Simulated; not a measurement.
# Ta2Al2O8, LDA with spin-orbit coupling: a self-consistent calculation at fixed positions

Program: an electronic-structure code (development build), plane waves with its own PAW datasets. The cell matches entry 2002498 of the Crystallography Open Database, at 0.990 times its volume per atom.

## Input

Lengths are in Å, energies in eV and positions fractional. Keys for the starting density, mixing and convergence are left out.

```yaml
crystal:
  lattice:
    - [0.0, 3.763283, 0.0]
    - [6.047066, -1.881642, 0.0]
    - [1.958382, 0.0, -6.121654]
  atoms:
    - { symbol: Ta, position: [0.1055, 0.211, 0.7673] }
    - { symbol: Ta, position: [0.8945, 0.789, 0.2327] }
    - { symbol: Al, position: [0.1996, 0.3992, 0.1824] }
    - { symbol: Al, position: [0.8004, 0.6008, 0.8176] }
    - { symbol: O, position: [0.141, 0.282, 0.474] }
    - { symbol: O, position: [0.859, 0.718, 0.526] }
    - { symbol: O, position: [0.262, 0.524, 0.86] }
    - { symbol: O, position: [0.738, 0.476, 0.14] }
    - { symbol: O, position: [0.058, 0.116, 0.134] }
    - { symbol: O, position: [0.942, 0.884, 0.866] }
    - { symbol: O, position: [0.64, 0.28, 0.8] }
    - { symbol: O, position: [0.36, 0.72, 0.2] }
kpoints:
  mp_grid: { grid: [5, 3, 3], shift: [0.5, 0.5, 0.5] }
magnetization:
  noncollinear: true
  spin_orbit: true
scf:
  occupations: { method: gaussian, width: 0.1115 }
hamiltonian:
  pseudopotentials: { kind: paw_fr }
  xc: lda
basis:
  ecutwfc: 420
```

## Result

- Free energy: -24892.4445 eV per cell, -2074.3704 eV per atom (its zero depends on the PAW datasets)
- Energy extrapolated to zero smearing: -24892.4445 eV per cell
- Valence electrons: 80
- k-points at the start of the run: 23
- Spin: spinor wavefunctions, with every site's spin moment under 0.01 μB

Electrons near each atom are the smooth valence density's integral over a sphere (radii in Å: Ta 1.40, Al 1.40, O 0.95). The spheres may overlap, only waves up to 11 Å⁻¹ are summed, and the values aren't ionic charges.

| Atom | Electrons |
|---|---|
| Ta 1 | 12.22 |
| Ta 2 | 12.22 |
| Al 3 | 3.90 |
| Al 4 | 3.90 |
| O 5 | 5.83 |
| O 6 | 5.83 |
| O 7 | 5.82 |
| O 8 | 5.82 |
| O 9 | 5.83 |
| O 10 | 5.83 |
| O 11 | 5.86 |
| O 12 | 5.86 |

Long-wave Fourier components of the smooth valence density, as its integral over the cell times exp(-iG·r), in electrons:

| h k l | d, Å | Re | Im |
|---|---|---|---|
| 0 0 1 | 6.122 | 10.9 | 0.00 |
| 0 1 0 | 5.760 | -4.99 | 0.00 |
| 0 1 1 | 5.029 | 18.2 | 0.00 |
| 0 1 -1 | 3.673 | -15.8 | 0.00 |
| 1 0 0 | 3.577 | 21.0 | 0.00 |
| 1 -1 0 | 3.577 | 21.0 | 0.00 |
| 1 0 1 | 3.224 | 3.18 | 0.00 |
| 1 -1 -1 | 3.224 | 3.18 | 0.00 |
| 0 1 2 | 3.126 | 1.04 | 0.00 |
| 0 0 2 | 3.061 | -14.8 | 0.00 |
| 0 2 1 | 2.979 | 10.2 | 0.00 |
| 1 0 -1 | 2.969 | -4.95 | 0.00 |
| 1 -1 1 | 2.969 | -4.95 | 0.00 |
| 0 2 0 | 2.880 | -17.5 | 0.00 |

This state isn't known to be the ground state.
